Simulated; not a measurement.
# La2H8Al2, a composed functional: a self-consistent calculation at fixed positions

Program: an electronic-structure code (development build), plane waves with its own PAW datasets. The cell is a slab in vacuum. It was generated, and needn't be a real material.

## Input

Lengths are in Å, energies in eV and positions fractional. Keys for the starting density, mixing and convergence are left out.

```yaml
crystal:
  lattice:
    - [5.613934, 0.0, 0.0]
    - [3.434551, 6.573938, 0.0]
    - [0.0, 0.0, 16.564694]
  atoms:
    - { symbol: La, position: [0.041027, 0.898298, 0.168016] }
    - { symbol: La, position: [0.743002, 0.503351, 0.241827] }
    - { symbol: H, position: [0.787422, 0.921043, 0.014801] }
    - { symbol: H, position: [0.085742, 0.573717, 0.148807] }
    - { symbol: H, position: [0.122651, 0.182605, 0.267221] }
    - { symbol: H, position: [0.226395, 0.702533, 0.294788] }
    - { symbol: H, position: [0.173445, 0.140609, 0.08261] }
    - { symbol: H, position: [0.671466, 0.853896, 0.26011] }
    - { symbol: H, position: [0.666385, 0.209686, 0.151402] }
    - { symbol: H, position: [0.548467, 0.709855, 0.12428] }
    - { symbol: Al, position: [0.61901, 0.766345, 0.004422] }
    - { symbol: Al, position: [0.310592, 0.352153, 0.095704] }
kpoints:
  mp_grid: { grid: [4, 3, 1], shift: [0.5, 0.0, 0.0] }
magnetization:
  spin_polarized: false
scf:
  occupations: { method: fermi_dirac }
  lower_state_search: "off"
hamiltonian:
  pseudopotentials: { kind: paw }
  xc:
    exchange: { pbe: { weight: 1.0, kappa: 1.138, mu: 0.2115 } }
    correlation: lda
basis:
  ecutwfc: 420
```

## Result

- Free energy: -13858.3284 eV per cell, -1154.8607 eV per atom (its zero depends on the PAW datasets)
- Energy extrapolated to zero smearing: -13858.2826 eV per cell
- Valence electrons: 36
- k-points at the start of the run: 6
- Spin: not polarised

Electrons near each atom are the smooth valence density's integral over a sphere (radii in Å: La 1.40, H 0.66, Al 1.40). The spheres may overlap, only waves up to 11 Å⁻¹ are summed, and the values aren't ionic charges.

| Atom | Electrons |
|---|---|
| La 1 | 8.07 |
| La 2 | 8.08 |
| H 3 | 0.66 |
| H 4 | 0.71 |
| H 5 | 0.63 |
| H 6 | 0.62 |
| H 7 | 0.62 |
| H 8 | 0.63 |
| H 9 | 0.67 |
| H 10 | 0.67 |
| Al 11 | 1.71 |
| Al 12 | 1.80 |

Long-wave Fourier components of the smooth valence density, as its integral over the cell times exp(-iG·r), in electrons:

| h k l | d, Å | Re | Im |
|---|---|---|---|
| 0 0 1 | 16.565 | 14.2 | -27.1 |
| 0 0 2 | 8.282 | -12.7 | -14.1 |
| 0 1 0 | 6.574 | -1.15 | 6.72 |
| 0 1 1 | 6.110 | 7.09 | 5.36 |
| 0 1 -1 | 6.110 | -1.73 | 0.56 |
| 0 0 3 | 5.522 | -7.67 | 6.19 |
| 1 1 0 | 5.329 | 4.12 | -4.08 |
| 0 1 2 | 5.149 | 6.50 | -4.89 |
| 0 1 -2 | 5.149 | 2.37 | 1.25 |
| 1 1 1 | 5.073 | -3.33 | -3.57 |
| 1 1 -1 | 5.073 | 5.19 | 6.12 |
| 1 0 0 | 4.976 | 5.22 | 4.57 |
| 1 0 1 | 4.765 | 5.55 | -5.08 |
| 1 0 -1 | 4.765 | -2.15 | 5.70 |

This state isn't known to be the ground state.
